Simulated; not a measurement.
# S2Rb4, a composed functional: a self-consistent calculation at fixed positions

Program: an electronic-structure code (development build), plane waves with its own PAW datasets. The cell matches entry 1537308 of the Crystallography Open Database, at 1.003 times its volume per atom.

## Input

Lengths are in Å, energies in eV and positions fractional. Keys for the starting density, mixing and convergence are left out.

```yaml
crystal:
  lattice:
    - [6.19567901, 0.0, 0.0]
    - [-3.0978395, 5.36561817, 0.0]
    - [0.0, 0.0, 8.37767905]
  atoms:
    - { symbol: S, position: [0.3333, 0.6667, 0.25] }
    - { symbol: S, position: [0.6666, 0.3333, 0.75] }
    - { symbol: Rb, position: [0.0, 0.0, 0.0] }
    - { symbol: Rb, position: [0.0, 0.0, 0.5] }
    - { symbol: Rb, position: [0.6667, 0.3333, 0.25] }
    - { symbol: Rb, position: [0.3334, 0.6667, 0.75] }
kpoints:
  mp_grid: { grid: [4, 4, 2], shift: [0.0, 0.0, 0.0] }
magnetization:
  spin_polarized: false
scf:
  occupations: { method: fermi_dirac }
hamiltonian:
  pseudopotentials: { kind: paw }
  xc:
    exchange: { pbe: { weight: 1.0, kappa: 0.715, mu: 0.2028 } }
    correlation: { lyp: 1.0 }
basis:
  ecutwfc: 420
```

## Result

- Free energy: -14827.1688 eV per cell, -2471.1948 eV per atom (its zero depends on the PAW datasets)
- Energy extrapolated to zero smearing: -14827.1668 eV per cell
- Valence electrons: 48
- k-points at the start of the run: 14
- Spin: not polarised

Electrons near each atom are the smooth valence density's integral over a sphere (radii in Å: S 1.32, Rb 1.40). The spheres may overlap, only waves up to 11 Å⁻¹ are summed, and the values aren't ionic charges.

| Atom | Electrons |
|---|---|
| S 1 | 5.09 |
| S 2 | 5.09 |
| Rb 3 | 7.41 |
| Rb 4 | 7.41 |
| Rb 5 | 7.43 |
| Rb 6 | 7.43 |

Long-wave Fourier components of the smooth valence density, as its integral over the cell times exp(-iG·r), in electrons:

| h k l | d, Å | Re | Im |
|---|---|---|---|
| 0 1 0 | 5.366 | 1.49 | 0.00 |
| 1 0 0 | 5.366 | 1.49 | 0.00 |
| 1 -1 0 | 5.366 | 1.49 | 0.00 |
| 0 1 1 | 4.518 | -2.71 | 0.00 |
| 0 1 -1 | 4.518 | 2.71 | 0.00 |
| 1 -1 1 | 4.518 | -2.71 | 0.01 |
| 1 -1 -1 | 4.518 | 2.71 | -0.01 |
| 1 0 1 | 4.518 | 2.71 | -0.01 |
| 1 0 -1 | 4.518 | -2.71 | 0.01 |
| 0 0 2 | 4.189 | -8.37 | 0.00 |
| 0 1 2 | 3.302 | 17.1 | 0.00 |
| 0 1 -2 | 3.302 | 17.1 | 0.00 |
| 1 -1 2 | 3.302 | 17.1 | 0.00 |
| 1 -1 -2 | 3.302 | 17.1 | 0.00 |

This state isn't known to be the ground state.
